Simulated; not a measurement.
# Ga4YLa, a composed functional: a self-consistent calculation at fixed positions

Program: an electronic-structure code (development build), plane waves with its own PAW datasets. The cell is a known structure type with other elements put in, at an estimated volume. It was generated, and needn't be a real material.

## Input

Lengths are in Å, energies in eV and positions fractional. Keys for the starting density, mixing and convergence are left out.

```yaml
crystal:
  lattice:
    - [4.614665, 0.0, 0.0]
    - [-2.307332, 3.996419, 0.0]
    - [0.0, 0.0, 7.345749]
  atoms:
    - { symbol: Ga, position: [0.6667, 0.3333, 0.22249] }
    - { symbol: Ga, position: [0.6666, 0.3333, 0.77751] }
    - { symbol: Ga, position: [0.3333, 0.6667, 0.30839] }
    - { symbol: Ga, position: [0.3334, 0.6667, 0.69161] }
    - { symbol: "Y", position: [0.0, 0.0, 0.0] }
    - { symbol: La, position: [0.0, 0.0, 0.5] }
kpoints:
  mp_grid: { grid: [5, 5, 3], shift: [0.0, 0.0, 0.5] }
magnetization:
  spin_polarized: false
scf:
  occupations: { method: fermi_dirac }
  lower_state_search: "off"
hamiltonian:
  pseudopotentials: { kind: paw }
  xc: { exchange: { pbe: 0.85, rpbe: 0.15 }, correlation: pbe }
basis:
  ecutwfc: 420
```

## Result

- Free energy: -25239.8754 eV per cell, -4206.6459 eV per atom (its zero depends on the PAW datasets)
- Energy extrapolated to zero smearing: -25239.8008 eV per cell
- Valence electrons: 74
- k-points at the start of the run: 24
- Spin: not polarised

Electrons near each atom are the smooth valence density's integral over a sphere (radii in Å: Ga 1.40, Y 1.40, La 1.40). The spheres may overlap, only waves up to 11 Å⁻¹ are summed, and the values aren't ionic charges.

| Atom | Electrons |
|---|---|
| Ga 1 | 11.96 |
| Ga 2 | 11.96 |
| Ga 3 | 12.03 |
| Ga 4 | 12.03 |
| Y 5 | 8.80 |
| La 6 | 8.32 |

Long-wave Fourier components of the smooth valence density, as its integral over the cell times exp(-iG·r), in electrons:

| h k l | d, Å | Re | Im |
|---|---|---|---|
| 0 0 1 | 7.346 | -4.18 | 0.00 |
| 0 1 0 | 3.996 | -7.93 | -0.05 |
| 1 0 0 | 3.996 | -7.94 | 0.05 |
| 1 -1 0 | 3.996 | -7.94 | -0.05 |
| 0 0 2 | 3.673 | -22.1 | 0.00 |
| 0 1 1 | 3.510 | 2.88 | -9.06 |
| 0 1 -1 | 3.510 | 2.88 | -9.06 |
| 1 0 1 | 3.510 | 2.88 | 9.04 |
| 1 0 -1 | 3.510 | 2.88 | 9.06 |
| 1 -1 1 | 3.510 | 2.88 | -9.04 |
| 1 -1 -1 | 3.510 | 2.88 | -9.06 |
| 0 1 2 | 2.704 | 22.1 | 2.91 |
| 0 1 -2 | 2.704 | 22.1 | 2.91 |
| 1 0 2 | 2.704 | 22.1 | -2.91 |

This state isn't known to be the ground state.
